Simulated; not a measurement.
# Zn4Ni4, PBE: a self-consistent calculation at fixed positions

Program: an electronic-structure code (development build), plane waves with its own PAW datasets. The cell is strained, with displaced atoms. It was generated, and needn't be a real material.

## Input

Lengths are in Å, energies in eV and positions fractional. Keys for the starting density, mixing and convergence are left out.

```yaml
crystal:
  lattice:
    - [-2.623363, 2.611629, 5.441693]
    - [2.670321, -2.790655, 5.554685]
    - [2.749134, 2.803434, -0.033017]
  atoms:
    - { symbol: Zn, position: [0.123394, 0.121271, 0.488524] }
    - { symbol: Zn, position: [0.135198, 0.620974, 0.982338] }
    - { symbol: Zn, position: [0.622555, 0.119897, 0.006017] }
    - { symbol: Zn, position: [0.634605, 0.614955, 0.462052] }
    - { symbol: Ni, position: [0.022993, 0.986263, 0.027599] }
    - { symbol: Ni, position: [0.99927, 0.502754, 0.505009] }
    - { symbol: Ni, position: [0.486117, 0.010234, 0.472369] }
    - { symbol: Ni, position: [0.488546, 0.509978, 0.005065] }
kpoints:
  mp_grid: { grid: [3, 3, 5], shift: [0.0, 0.5, 0.0] }
magnetization:
  spin_polarized: false
scf:
  occupations: { method: fermi_dirac }
  lower_state_search: "off"
hamiltonian:
  pseudopotentials: { kind: paw }
  xc: pbe
basis:
  ecutwfc: 420
```

## Result

- Free energy: -36627.8611 eV per cell, -4578.4826 eV per atom (its zero depends on the PAW datasets)
- Energy extrapolated to zero smearing: -36627.7503 eV per cell
- Valence electrons: 120
- k-points at the start of the run: 23
- Spin: not polarised

Electrons near each atom are the smooth valence density's integral over a sphere (radii in Å: Zn 1.40, Ni 1.38). The spheres may overlap, only waves up to 11 Å⁻¹ are summed, and the values aren't ionic charges.

| Atom | Electrons |
|---|---|
| Zn 1 | 11.42 |
| Zn 2 | 11.43 |
| Zn 3 | 11.22 |
| Zn 4 | 11.33 |
| Ni 5 | 17.43 |
| Ni 6 | 17.41 |
| Ni 7 | 17.40 |
| Ni 8 | 17.48 |

Long-wave Fourier components of the smooth valence density, as its integral over the cell times exp(-iG·r), in electrons:

| h k l | d, Å | Re | Im |
|---|---|---|---|
| 0 1 0 | 6.316 | -0.30 | 1.45 |
| 1 0 0 | 6.145 | -0.14 | -5.07 |
| 1 1 0 | 5.496 | 0.27 | -0.99 |
| 0 0 1 | 3.925 | 0.23 | -7.52 |
| 1 -1 0 | 3.780 | -0.39 | -4.30 |
| 0 1 -1 | 3.373 | 0.03 | 8.01 |
| 1 2 0 | 3.336 | -0.65 | 1.96 |
| 1 0 1 | 3.318 | -0.24 | 0.16 |
| 1 0 -1 | 3.298 | -3.19 | -5.37 |
| 0 1 1 | 3.296 | 0.24 | -1.58 |
| 2 1 0 | 3.260 | 1.30 | -4.05 |
| 1 1 -1 | 3.219 | 58.8 | 34.9 |
| 1 1 1 | 3.170 | 51.4 | 32.8 |
| 0 2 0 | 3.158 | 57.7 | -36.0 |

This state isn't known to be the ground state.
